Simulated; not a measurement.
# NBiCa3, r2SCAN: a self-consistent calculation at fixed positions

Program: an electronic-structure code (development build), plane waves with its own PAW datasets. The cell is a known structure type with other elements put in, at an estimated volume, with no exact symmetry. It was generated, and needn't be a real material.

## Input

Lengths are in Å, energies in eV and positions fractional. Keys for the starting density, mixing and convergence are left out.

```yaml
crystal:
  lattice:
    - [4.86282004, -0.00895834, 0.00172532]
    - [-0.00895834, 4.85575542, 0.00576383]
    - [0.00172532, 0.00576383, 4.86736273]
  atoms:
    - { symbol: "N", position: [0.506278, 0.506281, 0.494875] }
    - { symbol: Bi, position: [0.990861, 0.998773, 0.987286] }
    - { symbol: Ca, position: [0.981198, 0.495653, 0.497402] }
    - { symbol: Ca, position: [0.497432, 0.004222, 0.493934] }
    - { symbol: Ca, position: [0.512479, 0.483297, 0.955775] }
kpoints:
  mp_grid: { grid: [4, 4, 4], shift: [0.0, 0.5, 0.5] }
magnetization:
  spin_polarized: false
scf:
  occupations: { method: fermi_dirac }
  lower_state_search: "off"
hamiltonian:
  pseudopotentials: { kind: paw }
  xc: r2scan
basis:
  ecutwfc: 500
```

## Result

- Free energy: -18266.7659 eV per cell, -3653.3532 eV per atom (its zero depends on the PAW datasets)
- Energy extrapolated to zero smearing: -18266.7658 eV per cell
- Valence electrons: 50
- k-points at the start of the run: 32
- Spin: not polarised

Electrons near each atom are the smooth valence density's integral over a sphere (radii in Å: N 1.02, Bi 1.40, Ca 1.40). The spheres may overlap, only waves up to 11 Å⁻¹ are summed, and the values aren't ionic charges.

| Atom | Electrons |
|---|---|
| N 1 | 4.81 |
| Bi 2 | 13.05 |
| Ca 3 | 8.55 |
| Ca 4 | 8.53 |
| Ca 5 | 8.58 |

Long-wave Fourier components of the smooth valence density, as the integral over the cell of the density times exp(-iG·r), in electrons:

| h k l | d, Å | Re | Im |
|---|---|---|---|
| 0 0 1 | 4.867 | -0.97 | 2.47 |
| 1 0 0 | 4.863 | -0.70 | 2.24 |
| 0 1 0 | 4.856 | -0.63 | -0.94 |
| 1 -1 0 | 3.442 | 6.89 | -1.51 |
| 0 1 1 | 3.442 | 7.37 | -1.36 |
| 1 0 1 | 3.441 | 7.04 | -0.51 |
| 1 0 -1 | 3.439 | 7.36 | 0.91 |
| 0 1 -1 | 3.433 | 7.00 | 0.59 |
| 1 1 0 | 3.430 | 6.98 | -0.40 |
| 1 -1 -1 | 2.812 | 19.3 | -2.06 |
| 1 -1 1 | 2.809 | 19.8 | 2.34 |
| 1 1 1 | 2.807 | 19.5 | 3.81 |
| 1 1 -1 | 2.801 | 19.6 | -0.63 |
| 0 0 2 | 2.434 | 21.9 | 3.99 |

This state isn't known to be the ground state.
